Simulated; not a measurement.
# F5Cl2Rb, r2SCAN: a self-consistent calculation at fixed positions

Program: an electronic-structure code (development build), plane waves with its own PAW datasets. The cell is a known structure type with other elements put in, at an estimated volume, with no exact symmetry. It was generated, and needn't be a real material.

## Input

Lengths are in Å, energies in eV and positions fractional. Keys for the starting density, mixing and convergence are left out.

```yaml
crystal:
  lattice:
    - [4.390257, 2.592129, 0.0]
    - [4.430981, -2.592129, 0.0]
    - [0.11807, -0.038037, -6.764022]
  atoms:
    - { symbol: F, position: [0.323, 0.315, 0.2] }
    - { symbol: F, position: [0.584, 0.916, 0.475] }
    - { symbol: Cl, position: [0.695, 0.605, 0.587] }
    - { symbol: F, position: [0.661, 0.673, 0.825] }
    - { symbol: F, position: [0.034, 0.366, 0.533] }
    - { symbol: Cl, position: [0.36, 0.26, 0.437] }
    - { symbol: F, position: [0.47, 0.48, 0.53] }
    - { symbol: Rb, position: [0.0, 0.0, 0.0] }
kpoints:
  mp_grid: { grid: [4, 4, 3], shift: [0.5, 0.0, 0.5] }
magnetization:
  spin_polarized: false
scf:
  occupations: { method: fermi_dirac, width: 0.0391 }
  lower_state_search: "off"
hamiltonian:
  pseudopotentials: { kind: paw }
  xc: r2scan
basis:
  ecutwfc: 500
```

## Result

- Free energy: -9463.5761 eV per cell, -1182.9470 eV per atom (its zero depends on the PAW datasets)
- Energy extrapolated to zero smearing: -9463.5741 eV per cell
- Valence electrons: 58
- k-points at the start of the run: 24
- Spin: not polarised

Electrons near each atom are the smooth valence density's integral over a sphere (radii in Å: F 0.96, Cl 1.28, Rb 1.40). The spheres may overlap, only waves up to 11 Å⁻¹ are summed, and the values aren't ionic charges.

| Atom | Electrons |
|---|---|
| F 1 | 6.87 |
| F 2 | 7.10 |
| Cl 3 | 8.73 |
| F 4 | 6.85 |
| F 5 | 7.07 |
| Cl 6 | 8.77 |
| F 7 | 7.06 |
| Rb 8 | 7.43 |

Long-wave Fourier components of the smooth valence density, as its integral over the cell times exp(-iG·r), in electrons:

| h k l | d, Å | Re | Im |
|---|---|---|---|
| 0 0 1 | 6.764 | -17.6 | 1.98 |
| 0 1 0 | 4.484 | -8.69 | -4.41 |
| 1 0 0 | 4.454 | -10.4 | 1.22 |
| 1 1 0 | 4.410 | -11.8 | -3.67 |
| 0 1 1 | 3.761 | -0.58 | 0.00 |
| 1 0 1 | 3.727 | -0.36 | 0.48 |
| 1 1 1 | 3.724 | 24.2 | 3.88 |
| 0 1 -1 | 3.714 | 22.4 | 9.09 |
| 1 0 -1 | 3.713 | 23.9 | -1.28 |
| 1 1 -1 | 3.665 | -1.04 | -1.06 |
| 0 0 2 | 3.382 | 17.2 | -2.05 |
| 0 1 2 | 2.718 | -3.61 | 4.03 |
| 1 1 2 | 2.707 | 3.43 | -4.21 |
| 1 0 2 | 2.699 | -2.93 | -1.41 |

This state isn't known to be the ground state.
